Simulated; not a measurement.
# Mn2O6Ba2, PBE +U: a self-consistent calculation at fixed positions

Program: an electronic-structure code (development build), plane waves with its own PAW datasets. The cell is a known structure type with other elements put in, at an estimated volume. It was generated, and needn't be a real material.

## Input

Lengths are in Å, energies in eV and positions fractional. Keys for the starting density, mixing and convergence are left out.

```yaml
crystal:
  lattice:
    - [3.88418193, 0.0, 0.0]
    - [0.0, 3.88418193, 0.0]
    - [0.0, 0.0, 7.76836386]
  atoms:
    - { symbol: Mn, position: [0.0, 0.0, 0.0], spin: 3.0 }
    - { symbol: Mn, position: [0.0, 0.0, 0.5], spin: -3.0 }
    - { symbol: O, position: [0.5, 0.0, 0.0] }
    - { symbol: O, position: [0.5, 0.0, 0.5] }
    - { symbol: O, position: [0.0, 0.5, 0.0] }
    - { symbol: O, position: [0.0, 0.5, 0.5] }
    - { symbol: O, position: [0.0, 0.0, 0.25] }
    - { symbol: O, position: [0.0, 0.0, 0.75] }
    - { symbol: Ba, position: [0.5, 0.5, 0.25] }
    - { symbol: Ba, position: [0.5, 0.5, 0.75] }
kpoints:
  mp_grid: { grid: [5, 5, 3], shift: [0.0, 0.0, 0.0] }
magnetization:
  spin_polarized: true
scf:
  occupations: { method: fermi_dirac }
hamiltonian:
  pseudopotentials: { kind: paw }
  xc: pbe
  hubbard:
    projectors: all-electron-ortho-atomic
    sites: [{ species: Mn, l: d, u_eff: 2.53 }]
basis:
  ecutwfc: 420
```

## Result

- Free energy: -23104.2929 eV per cell, -2310.4293 eV per atom (its zero depends on the PAW datasets)
- Energy extrapolated to zero smearing: -23104.2280 eV per cell
- Valence electrons: 86
- k-points at the start of the run: 12
- Spin: collinear
- Total spin moment of the cell: about 0.0 μB

Electrons near each atom are the smooth valence density's integral over a sphere (radii in Å: Mn 1.40, O 0.95, Ba 1.40). The spheres may overlap, only waves up to 11 Å⁻¹ are summed, and the values aren't ionic charges. The spin moments are the program's own, from other spheres that don't overlap.

| Atom | Electrons | Spin moment, μB |
|---|---|---|
| Mn 1 | 15.39 | 2.65 |
| Mn 2 | 15.39 | -2.65 |
| O 3 | 5.70 | 0.04 |
| O 4 | 5.70 | -0.04 |
| O 5 | 5.70 | 0.04 |
| O 6 | 5.70 | -0.04 |
| O 7 | 5.69 | 0.00 |
| O 8 | 5.69 | 0.00 |
| Ba 9 | 7.52 | 0.00 |
| Ba 10 | 7.52 | 0.00 |

Long-wave Fourier components of the smooth valence density, as the integral over the cell of the density times exp(-iG·r), in electrons:

| h k l | d, Å | Re | Im |
|---|---|---|---|
| 0 0 2 | 3.884 | 23.0 | 0.00 |
| 0 1 0 | 3.884 | 23.0 | 0.00 |
| 1 0 0 | 3.884 | 23.0 | 0.00 |
| 0 1 2 | 2.747 | 16.5 | 0.00 |
| 0 1 -2 | 2.747 | 16.5 | 0.00 |
| 1 0 2 | 2.747 | 16.5 | 0.00 |
| 1 0 -2 | 2.747 | 16.5 | 0.00 |
| 1 1 0 | 2.747 | 16.5 | 0.00 |
| 1 -1 0 | 2.747 | 16.5 | 0.00 |
| 1 1 2 | 2.243 | -7.65 | 0.00 |
| 1 1 -2 | 2.243 | -7.65 | 0.00 |
| 1 -1 2 | 2.243 | -7.65 | 0.00 |
| 1 -1 -2 | 2.243 | -7.65 | 0.00 |
| 0 0 4 | 1.942 | 33.3 | 0.00 |

This state isn't known to be the ground state.
